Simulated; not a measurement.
# Au3Bi3In3O, PBE with spin-orbit coupling: a self-consistent calculation at fixed positions

Program: an electronic-structure code (development build), plane waves with its own PAW datasets. The cell is a crystal's, with a point defect. It was generated, and needn't be a real material.

## Input

Lengths are in Å, energies in eV and positions fractional. Keys for the starting density, mixing and convergence are left out.

```yaml
crystal:
  lattice:
    - [7.896937, 0.116853, -0.016232]
    - [-3.847271, 6.869726, 0.077681]
    - [-0.008843, 0.043763, 4.438065]
  atoms:
    - { symbol: Au, position: [0.335006, 0.659001, 0.033651] }
    - { symbol: Au, position: [0.653274, 0.329766, 0.004651] }
    - { symbol: Au, position: [0.966814, 0.987829, 0.506363] }
    - { symbol: Bi, position: [0.584279, 0.012602, 0.547373] }
    - { symbol: Bi, position: [0.424911, 0.429201, 0.493794] }
    - { symbol: Bi, position: [0.000533, 0.608412, 0.500948] }
    - { symbol: In, position: [0.261789, 0.019342, 0.038512] }
    - { symbol: In, position: [0.75868, 0.753739, 0.997046] }
    - { symbol: In, position: [0.004158, 0.250093, 0.016346] }
    - { symbol: O, position: [0.236636, 0.948768, 0.526987] }
kpoints:
  mp_grid: { grid: [3, 3, 4], shift: [0.0, 0.0, 0.5] }
magnetization:
  noncollinear: true
  spin_orbit: true
scf:
  occupations: { method: fermi_dirac }
hamiltonian:
  pseudopotentials: { kind: paw_fr }
  xc: pbe
basis:
  ecutwfc: 420
```

## Result

- Free energy: -94240.8615 eV per cell, -9424.0861 eV per atom (its zero depends on the PAW datasets)
- Energy extrapolated to zero smearing: -94240.7794 eV per cell
- Valence electrons: 147
- k-points at the start of the run: 18
- Spin: spinor wavefunctions, with every site's spin moment under 0.01 μB

Electrons near each atom are the smooth valence density's integral over a sphere (radii in Å: Au 1.40, Bi 1.40, In 1.40, O 0.95). The spheres may overlap, only waves up to 11 Å⁻¹ are summed, and the values aren't ionic charges.

| Atom | Electrons |
|---|---|
| Au 1 | 17.73 |
| Au 2 | 17.74 |
| Au 3 | 17.84 |
| Bi 4 | 12.71 |
| Bi 5 | 12.75 |
| Bi 6 | 12.72 |
| In 7 | 11.40 |
| In 8 | 11.37 |
| In 9 | 11.34 |
| O 10 | 5.58 |

Long-wave Fourier components of the smooth valence density, as its integral over the cell times exp(-iG·r), in electrons:

| h k l | d, Å | Re | Im |
|---|---|---|---|
| 1 0 0 | 6.947 | 0.12 | -2.45 |
| 0 1 0 | 6.925 | 7.69 | 2.66 |
| 1 -1 0 | 6.773 | 3.77 | -5.71 |
| 0 0 1 | 4.437 | 6.66 | -2.47 |
| 1 1 0 | 4.037 | 23.1 | 4.14 |
| 2 -1 0 | 3.947 | 17.7 | 5.85 |
| 1 -2 0 | 3.935 | 15.7 | -4.87 |
| 0 1 1 | 3.771 | -16.1 | -1.46 |
| 1 0 1 | 3.750 | -18.4 | 1.03 |
| 1 -1 -1 | 3.735 | -9.60 | 5.44 |
| 1 0 -1 | 3.729 | -7.65 | 1.99 |
| 0 1 -1 | 3.703 | -16.9 | -9.60 |
| 1 -1 1 | 3.689 | -8.37 | 3.23 |
| 2 0 0 | 3.474 | 6.87 | 4.91 |

This state isn't known to be the ground state.
